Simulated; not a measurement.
# Zr2Mo4, a composed functional: a self-consistent calculation at fixed positions

Program: an electronic-structure code (development build), plane waves with its own PAW datasets. The cell is strained, with displaced atoms. It was generated, and needn't be a real material.

## Input

Lengths are in Å, energies in eV and positions fractional. Keys for the starting density, mixing and convergence are left out.

```yaml
crystal:
  lattice:
    - [0.048874, 3.807882, 3.923409]
    - [3.909533, 0.055582, 3.916701]
    - [3.897636, 3.789277, 0.067479]
  atoms:
    - { symbol: Zr, position: [0.052994, 0.960183, 0.96659] }
    - { symbol: Zr, position: [0.225284, 0.228845, 0.265458] }
    - { symbol: Mo, position: [0.683242, 0.629686, 0.526952] }
    - { symbol: Mo, position: [0.17667, 0.610394, 0.5948] }
    - { symbol: Mo, position: [0.726478, 0.592166, 0.081458] }
    - { symbol: Mo, position: [0.587743, 0.120259, 0.586729] }
kpoints:
  mp_grid: { grid: [4, 4, 4], shift: [0.0, 0.5, 0.5] }
magnetization:
  spin_polarized: false
scf:
  occupations: { method: fermi_dirac, width: 0.016 }
  lower_state_search: "off"
hamiltonian:
  pseudopotentials: { kind: paw }
  xc:
    exchange: { pbe: { weight: 1.0, kappa: 0.831, mu: 0.2595 } }
    correlation: pbesol
basis:
  ecutwfc: 420
```

## Result

- Free energy: -28394.5053 eV per cell, -4732.4175 eV per atom (its zero depends on the PAW datasets)
- Energy extrapolated to zero smearing: -28394.5022 eV per cell
- Valence electrons: 80
- k-points at the start of the run: 32
- Spin: not polarised

Electrons near each atom are the smooth valence density's integral over a sphere (radii in Å: Zr 1.40, Mo 1.40). The spheres may overlap, only waves up to 11 Å⁻¹ are summed, and the values aren't ionic charges.

| Atom | Electrons |
|---|---|
| Zr 1 | 10.01 |
| Zr 2 | 10.12 |
| Mo 3 | 12.92 |
| Mo 4 | 12.90 |
| Mo 5 | 12.94 |
| Mo 6 | 12.85 |

Long-wave Fourier components of the smooth valence density, as its integral over the cell times exp(-iG·r), in electrons:

| h k l | d, Å | Re | Im |
|---|---|---|---|
| 1 1 1 | 4.505 | -6.83 | -5.12 |
| 1 0 0 | 4.430 | -0.81 | 4.97 |
| 0 1 0 | 4.418 | -7.14 | 6.61 |
| 0 0 1 | 4.402 | -11.4 | 1.28 |
| 1 1 0 | 3.885 | -7.88 | -1.76 |
| 0 1 1 | 3.879 | 0.21 | 3.68 |
| 1 0 1 | 3.770 | 11.4 | -0.70 |
| 1 2 1 | 2.767 | 11.1 | -0.62 |
| 2 1 1 | 2.732 | 6.63 | 3.92 |
| 1 0 -1 | 2.724 | 9.98 | 1.74 |
| 1 1 2 | 2.716 | 10.5 | 1.97 |
| 1 -1 0 | 2.691 | 7.44 | -8.69 |
| 0 1 -1 | 2.680 | 8.78 | -1.49 |
| 2 2 1 | 2.361 | 16.9 | -7.73 |

This state isn't known to be the ground state.
